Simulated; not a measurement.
# CaSb2O6, PBE: a self-consistent calculation at fixed positions

Program: an electronic-structure code (development build), plane waves with its own PAW datasets. The cell matches entry 2009656 of the Crystallography Open Database, at 0.989 times its volume per atom.

## Input

Lengths are in Å, energies in eV and positions fractional. Keys for the starting density, mixing and convergence are left out.

```yaml
crystal:
  lattice:
    - [5.22039, 0.0, 0.0]
    - [-2.610195, 4.520994, 0.0]
    - [0.0, 0.0, 5.002828]
  atoms:
    - { symbol: Ca, position: [0.0, 0.0, 0.0] }
    - { symbol: Sb, position: [0.33333, 0.66667, 0.5] }
    - { symbol: Sb, position: [0.66667, 0.33333, 0.5] }
    - { symbol: O, position: [0.373, 0.0, 0.2899] }
    - { symbol: O, position: [0.0, 0.373, 0.2899] }
    - { symbol: O, position: [0.627, 0.627, 0.2899] }
    - { symbol: O, position: [0.0, 0.627, 0.7101] }
    - { symbol: O, position: [0.627, 0.0, 0.7101] }
    - { symbol: O, position: [0.373, 0.373, 0.7101] }
kpoints:
  mp_grid: { grid: [4, 4, 4], shift: [0.0, 0.0, 0.5] }
magnetization:
  spin_polarized: false
scf:
  occupations: { method: fermi_dirac }
  lower_state_search: "off"
hamiltonian:
  pseudopotentials: { kind: paw }
  xc: pbe
basis:
  ecutwfc: 420
```

## Result

- Free energy: -18191.7147 eV per cell, -2021.3016 eV per atom (its zero depends on the PAW datasets)
- Energy extrapolated to zero smearing: -18191.7147 eV per cell
- Valence electrons: 76
- k-points at the start of the run: 10
- Spin: not polarised

Electrons near each atom are the smooth valence density's integral over a sphere (radii in Å: Ca 1.40, Sb 1.40, O 0.95). The spheres may overlap, only waves up to 11 Å⁻¹ are summed, and the values aren't ionic charges.

| Atom | Electrons |
|---|---|
| Ca 1 | 8.42 |
| Sb 2 | 14.28 |
| Sb 3 | 14.28 |
| O 4 | 5.82 |
| O 5 | 5.82 |
| O 6 | 5.82 |
| O 7 | 5.82 |
| O 8 | 5.82 |
| O 9 | 5.82 |

Long-wave Fourier components of the smooth valence density, as its integral over the cell times exp(-iG·r), in electrons:

| h k l | d, Å | Re | Im |
|---|---|---|---|
| 0 0 1 | 5.003 | -23.9 | 0.00 |
| 0 1 0 | 4.521 | -8.14 | 0.00 |
| 1 0 0 | 4.521 | -8.14 | 0.00 |
| 1 -1 0 | 4.521 | -8.14 | 0.00 |
| 1 0 1 | 3.354 | 16.4 | 0.00 |
| 1 0 -1 | 3.354 | 16.4 | 0.00 |
| 1 -1 1 | 3.354 | 16.4 | 0.00 |
| 1 -1 -1 | 3.354 | 16.4 | 0.00 |
| 0 1 1 | 3.354 | 16.4 | 0.00 |
| 0 1 -1 | 3.354 | 16.4 | 0.00 |
| 2 -1 0 | 2.610 | 8.84 | 0.00 |
| 1 1 0 | 2.610 | 8.84 | 0.00 |
| 1 -2 0 | 2.610 | 8.84 | 0.00 |
| 0 0 2 | 2.501 | -0.72 | 0.00 |

This state isn't known to be the ground state.
